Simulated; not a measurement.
# OCAlI3, revPBE0: a self-consistent calculation at fixed positions

Program: an electronic-structure code (development build), plane waves with its own PAW datasets. The system is an isolated atom, molecule or cluster in a periodic box.

## Input

Lengths are in Å, energies in eV and positions fractional. Keys for the starting density, mixing and convergence are left out.

```yaml
crystal:
  lattice:
    - [10.117824, 0.0, 0.0]
    - [0.0, 12.022759, 0.0]
    - [0.0, 0.0, 12.235976]
  atoms:
    - { symbol: O, position: [0.630119891, 0.625870313, 0.49948112] }
    - { symbol: C, position: [0.527193571, 0.587521913, 0.447902904] }
    - { symbol: Al, position: [0.438121558, 0.448430747, 0.486047245] }
    - { symbol: I, position: [0.473464778, 0.688725196, 0.305850702] }
    - { symbol: I, position: [0.383272947, 0.408135715, 0.694149298] }
    - { symbol: I, position: [0.369880109, 0.311274804, 0.33366685] }
kpoints:
  mp_grid: { grid: [1, 1, 1], shift: [0, 0, 0] }
magnetization:
  spin_polarized: false
scf:
  occupations: { method: fermi_dirac, width: 0.0289 }
hamiltonian:
  pseudopotentials: { kind: paw }
  xc: revpbe0
basis:
  ecutwfc: 420
```

## Result

- Free energy: -23923.4768 eV per cell, -3987.2461 eV per atom (its zero depends on the PAW datasets)
- Valence electrons: 64
- k-points at the start of the run: 1
- Spin: not polarised

Electrons near each atom are the smooth valence density's integral over a sphere (radii in Å: O 0.95, C 1.06, Al 1.40, I 1.40). The spheres may overlap, only waves up to 11 Å⁻¹ are summed, and the values aren't ionic charges.

| Atom | Electrons |
|---|---|
| O 1 | 5.76 |
| C 2 | 4.29 |
| Al 3 | 2.02 |
| I 4 | 15.10 |
| I 5 | 15.06 |
| I 6 | 15.08 |

Long-wave Fourier components of the smooth valence density, as its integral over the cell times exp(-iG·r), in electrons:

| h k l | d, Å | Re | Im |
|---|---|---|---|
| 0 0 1 | 12.236 | -31.6 | -15.6 |
| 0 1 0 | 12.023 | -35.8 | -3.49 |
| 1 0 0 | 10.118 | -48.8 | -21.1 |
| 0 1 1 | 8.576 | 28.4 | -0.51 |
| 0 1 -1 | 8.576 | 8.92 | 0.55 |
| 1 0 1 | 7.797 | 21.5 | 20.2 |
| 1 0 -1 | 7.797 | 26.2 | -7.84 |
| 1 1 0 | 7.741 | 9.60 | 9.16 |
| 1 -1 0 | 7.741 | 44.5 | 13.3 |
| 1 1 1 | 6.542 | -18.7 | -0.12 |
| 1 1 -1 | 6.542 | 10.0 | -1.52 |
| 1 -1 1 | 6.542 | -16.6 | -6.74 |
| 1 -1 -1 | 6.542 | -31.3 | -1.86 |
| 0 0 2 | 6.118 | -19.9 | 15.1 |

This state isn't known to be the ground state.
